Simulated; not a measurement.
# YCl6LiCs2, PBE: a self-consistent calculation at fixed positions

Program: an electronic-structure code (development build), plane waves with its own PAW datasets. The cell is a slab in vacuum. It was generated, and needn't be a real material.

## Input

Lengths are in Å, energies in eV and positions fractional. Keys for the starting density, mixing and convergence are left out.

```yaml
crystal:
  lattice:
    - [7.400849, 0.0, 0.0]
    - [3.707349, -6.409476, 0.0]
    - [0.0, 0.0, 23.48572829]
  atoms:
    - { symbol: "Y", position: [0.28882, 0.319522, 0.59754663] }
    - { symbol: Cl, position: [0.278659, 0.797233, 0.40455556] }
    - { symbol: Cl, position: [0.803861, 0.280845, 0.40415997] }
    - { symbol: Cl, position: [0.957971, 0.467913, 0.53383963] }
    - { symbol: Cl, position: [0.460788, 0.950312, 0.53472823] }
    - { symbol: Cl, position: [0.458839, 0.471649, 0.53021589] }
    - { symbol: Cl, position: [0.788772, 0.800332, 0.40245337] }
    - { symbol: Li, position: [0.613505, 0.625901, 0.46679201] }
    - { symbol: Cs, position: [0.315133, 0.282274, 0.40434174] }
    - { symbol: Cs, position: [0.960587, 0.959648, 0.53675784] }
kpoints:
  mp_grid: { grid: [3, 3, 1], shift: [0.0, 0.0, 0.0] }
magnetization:
  spin_polarized: false
scf:
  occupations: { method: fermi_dirac }
hamiltonian:
  pseudopotentials: { kind: paw }
  xc: pbe
basis:
  ecutwfc: 420
```

## Result

- Free energy: -21885.5888 eV per cell, -2188.5589 eV per atom (its zero depends on the PAW datasets)
- Energy extrapolated to zero smearing: -21885.4556 eV per cell
- Valence electrons: 74
- k-points at the start of the run: 5
- Spin: not polarised

Electrons near each atom are the smooth valence density's integral over a sphere (radii in Å: Y 1.40, Cl 1.28, Li 1.40, Cs 1.40). The spheres may overlap, only waves up to 11 Å⁻¹ are summed, and the values aren't ionic charges.

| Atom | Electrons |
|---|---|
| Y 1 | 8.70 |
| Cl 2 | 6.10 |
| Cl 3 | 6.09 |
| Cl 4 | 6.19 |
| Cl 5 | 6.17 |
| Cl 6 | 6.20 |
| Cl 7 | 6.08 |
| Li 8 | 2.54 |
| Cs 9 | 6.68 |
| Cs 10 | 6.67 |

Long-wave Fourier components of the smooth valence density, as its integral over the cell times exp(-iG·r), in electrons:

| h k l | d, Å | Re | Im |
|---|---|---|---|
| 0 0 1 | 23.486 | -65.0 | -5.28 |
| 0 0 2 | 11.743 | 42.0 | 6.84 |
| 0 0 3 | 7.829 | -14.6 | -2.83 |
| 1 1 0 | 6.412 | -5.72 | 3.97 |
| 0 1 0 | 6.410 | -3.89 | -5.62 |
| 1 0 0 | 6.406 | -3.63 | -7.01 |
| 1 1 1 | 6.186 | 1.56 | -6.60 |
| 1 1 -1 | 6.186 | 7.34 | 1.11 |
| 0 1 1 | 6.183 | 7.56 | 1.98 |
| 0 1 -1 | 6.183 | -0.68 | 6.28 |
| 1 0 1 | 6.181 | 8.17 | 5.01 |
| 1 0 -1 | 6.181 | -1.72 | 5.87 |
| 0 0 4 | 5.871 | -7.18 | -5.65 |
| 1 1 2 | 5.628 | 3.36 | 5.91 |

This state isn't known to be the ground state.
